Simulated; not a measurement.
# Cu2As2O7, r2SCAN: a self-consistent calculation at fixed positions

Program: an electronic-structure code (development build), plane waves with its own PAW datasets. The cell is strained, with displaced atoms. It was generated, and needn't be a real material.

## Input

Lengths are in Å, energies in eV and positions fractional. Keys for the starting density, mixing and convergence are left out.

```yaml
crystal:
  lattice:
    - [3.563996, 4.241413, 0.067029]
    - [3.652873, -4.317632, -0.057566]
    - [1.702803, -0.086791, -4.554066]
  atoms:
    - { symbol: Cu, position: [0.318548, 0.688132, 0.494389] }
    - { symbol: Cu, position: [0.686744, 0.315879, 0.500077] }
    - { symbol: As, position: [0.201788, 0.196576, 0.097186] }
    - { symbol: As, position: [0.797167, 0.799872, 0.901746] }
    - { symbol: O, position: [0.999749, 0.004627, 0.999564] }
    - { symbol: O, position: [0.4039, 0.400117, 0.76422] }
    - { symbol: O, position: [0.603833, 0.597481, 0.237579] }
    - { symbol: O, position: [0.393357, 0.063468, 0.300337] }
    - { symbol: O, position: [0.930205, 0.60625, 0.70854] }
    - { symbol: O, position: [0.616088, 0.941707, 0.693758] }
    - { symbol: O, position: [0.06068, 0.395855, 0.303372] }
kpoints:
  mp_grid: { grid: [4, 4, 4], shift: [0.0, 0.0, 0.0] }
magnetization:
  spin_polarized: false
scf:
  occupations: { method: fermi_dirac }
  lower_state_search: "off"
hamiltonian:
  pseudopotentials: { kind: paw }
  xc: r2scan
total_charge: -2
basis:
  ecutwfc: 500
```

## Result

- Free energy: -26947.7673 eV per cell, -2449.7970 eV per atom (its zero depends on the PAW datasets)
- Energy extrapolated to zero smearing: -26947.7164 eV per cell
- Valence electrons: 112
- k-points at the start of the run: 36
- Spin: not polarised

Electrons near each atom are the smooth valence density's integral over a sphere (radii in Å: Cu 1.40, As 1.40, O 0.95). The spheres may overlap, only waves up to 11 Å⁻¹ are summed, and the values aren't ionic charges.

| Atom | Electrons |
|---|---|
| Cu 1 | 18.80 |
| Cu 2 | 18.93 |
| As 3 | 16.24 |
| As 4 | 16.32 |
| O 5 | 6.06 |
| O 6 | 5.81 |
| O 7 | 5.83 |
| O 8 | 5.77 |
| O 9 | 5.73 |
| O 10 | 5.79 |
| O 11 | 5.68 |

Long-wave Fourier components of the smooth valence density, as its integral over the cell times exp(-iG·r), in electrons:

| h k l | d, Å | Re | Im |
|---|---|---|---|
| 0 1 0 | 5.329 | -7.54 | -0.08 |
| 1 0 0 | 5.282 | -8.25 | 1.01 |
| 0 0 1 | 4.555 | -14.3 | -0.46 |
| 1 -1 0 | 4.277 | 6.56 | -0.36 |
| 0 1 1 | 4.108 | 6.48 | -0.03 |
| 1 0 1 | 3.986 | 5.38 | -0.07 |
| 1 1 0 | 3.381 | 2.81 | -1.11 |
| 1 1 1 | 3.326 | -54.6 | 0.06 |
| 1 -1 -1 | 3.165 | 45.0 | -1.29 |
| 1 0 -1 | 3.084 | 35.5 | -0.61 |
| 1 -1 1 | 3.073 | 44.5 | 0.26 |
| 0 1 -1 | 3.049 | 33.4 | -0.24 |
| 0 2 1 | 2.666 | -2.84 | -1.16 |
| 0 2 0 | 2.665 | -19.1 | -0.28 |

This state isn't known to be the ground state.
